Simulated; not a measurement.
# CuZn15S16, PBE +U: a self-consistent calculation at fixed positions

Program: an electronic-structure code (development build), plane waves with its own PAW datasets. The cell is a crystal's, with a point defect. It was generated, and needn't be a real material.

## Input

Lengths are in Å, energies in eV and positions fractional. Keys for the starting density, mixing and convergence are left out.

```yaml
crystal:
  lattice:
    - [-5.46893503, 5.46893503, 5.46893503]
    - [5.46893503, -5.46893503, 5.46893503]
    - [5.46893503, 5.46893503, -5.46893503]
  atoms:
    - { symbol: Cu, position: [0.0, 0.0, 0.0], spin: 2.0 }
    - { symbol: Zn, position: [0.0, 0.25, 0.75] }
    - { symbol: Zn, position: [0.0, 0.5, 0.5] }
    - { symbol: Zn, position: [0.0, 0.75, 0.25] }
    - { symbol: Zn, position: [0.25, 0.0, 0.75] }
    - { symbol: Zn, position: [0.25, 0.25, 0.5] }
    - { symbol: Zn, position: [0.25, 0.5, 0.25] }
    - { symbol: Zn, position: [0.25, 0.75, 0.0] }
    - { symbol: Zn, position: [0.5, 0.0, 0.5] }
    - { symbol: Zn, position: [0.5, 0.25, 0.25] }
    - { symbol: Zn, position: [0.5, 0.5, 0.0] }
    - { symbol: Zn, position: [0.5, 0.75, 0.75] }
    - { symbol: Zn, position: [0.75, 0.0, 0.25] }
    - { symbol: Zn, position: [0.75, 0.25, 0.0] }
    - { symbol: Zn, position: [0.75, 0.5, 0.75] }
    - { symbol: Zn, position: [0.75, 0.75, 0.5] }
    - { symbol: S, position: [0.25, 0.25, 0.25] }
    - { symbol: S, position: [0.25, 0.5, 0.0] }
    - { symbol: S, position: [0.25, 0.75, 0.75] }
    - { symbol: S, position: [0.25, 0.0, 0.5] }
    - { symbol: S, position: [0.5, 0.25, 0.0] }
    - { symbol: S, position: [0.5, 0.5, 0.75] }
    - { symbol: S, position: [0.5, 0.75, 0.5] }
    - { symbol: S, position: [0.5, 0.0, 0.25] }
    - { symbol: S, position: [0.75, 0.25, 0.75] }
    - { symbol: S, position: [0.75, 0.5, 0.5] }
    - { symbol: S, position: [0.75, 0.75, 0.25] }
    - { symbol: S, position: [0.75, 0.0, 0.0] }
    - { symbol: S, position: [0.0, 0.25, 0.5] }
    - { symbol: S, position: [0.0, 0.5, 0.25] }
    - { symbol: S, position: [0.0, 0.75, 0.0] }
    - { symbol: S, position: [0.0, 0.0, 0.75] }
kpoints:
  mp_grid: { grid: [3, 3, 3], shift: [0.0, 0.0, 0.0] }
magnetization:
  spin_polarized: true
scf:
  occupations: { method: fermi_dirac }
hamiltonian:
  pseudopotentials: { kind: paw }
  xc: pbe
  hubbard:
    projectors: all-electron-ortho-atomic
    sites: [{ species: Cu, l: d, u_eff: 2.98 }]
basis:
  ecutwfc: 420
total_charge: 1
```

## Result

- Free energy: -70873.0569 eV per cell, -2214.7830 eV per atom (its zero depends on the PAW datasets)
- Energy extrapolated to zero smearing: -70872.9054 eV per cell
- Valence electrons: 294
- k-points at the start of the run: 4
- Spin: collinear, with every site's spin moment under 0.01 μB

Electrons near each atom are the smooth valence density's integral over a sphere (radii in Å: Cu 1.40, Zn 1.40, S 1.32). The spheres may overlap, only waves up to 11 Å⁻¹ are summed, and the values aren't ionic charges.

| Atom | Electrons |
|---|---|
| Cu 1 | 18.55 |
| Zn 2 | 11.38 |
| Zn 3 | 11.39 |
| Zn 4 | 11.38 |
| Zn 5 | 11.38 |
| Zn 6 | 11.38 |
| Zn 7 | 11.38 |
| Zn 8 | 11.38 |
| Zn 9 | 11.39 |
| Zn 10 | 11.38 |
| Zn 11 | 11.39 |
| Zn 12 | 11.38 |
| Zn 13 | 11.38 |
| Zn 14 | 11.38 |
| Zn 15 | 11.38 |
| Zn 16 | 11.38 |
| S 17 | 5.35 |
| S 18 | 5.39 |
| S 19 | 5.39 |
| S 20 | 5.39 |
| S 21 | 5.39 |
| S 22 | 5.39 |
| S 23 | 5.39 |
| S 24 | 5.39 |
| S 25 | 5.39 |
| S 26 | 5.39 |
| S 27 | 5.39 |
| S 28 | 5.35 |
| S 29 | 5.39 |
| S 30 | 5.39 |
| S 31 | 5.35 |
| S 32 | 5.35 |

Eigenvalues of the Hubbard occupation matrices (spin up; spin down):

- Cu 1 3d: 0.95 0.95 0.95 0.99 0.99; 0.95 0.95 0.95 0.99 0.99

Long-wave Fourier components of the smooth valence density, as its integral over the cell times exp(-iG·r), in electrons:

| h k l | d, Å | Re | Im |
|---|---|---|---|
| 0 0 1 | 7.734 | 6.94 | 0.00 |
| 0 1 0 | 7.734 | 6.94 | 0.00 |
| 0 1 -1 | 7.734 | 6.94 | 0.00 |
| 1 0 0 | 7.734 | 6.94 | 0.00 |
| 1 0 -1 | 7.734 | 6.94 | 0.00 |
| 1 -1 0 | 7.734 | 6.94 | 0.00 |
| 1 1 -1 | 5.469 | 6.82 | 0.00 |
| 1 -1 1 | 5.469 | 6.82 | 0.00 |
| 1 -1 -1 | 5.469 | 6.82 | 0.00 |
| 0 2 -1 | 4.465 | 6.69 | 0.02 |
| 1 1 0 | 4.465 | 6.69 | -0.02 |
| 1 1 -2 | 4.465 | 6.69 | -0.02 |
| 2 0 -1 | 4.465 | 6.69 | 0.02 |
| 0 1 1 | 4.465 | 6.69 | -0.02 |

This state isn't known to be the ground state.
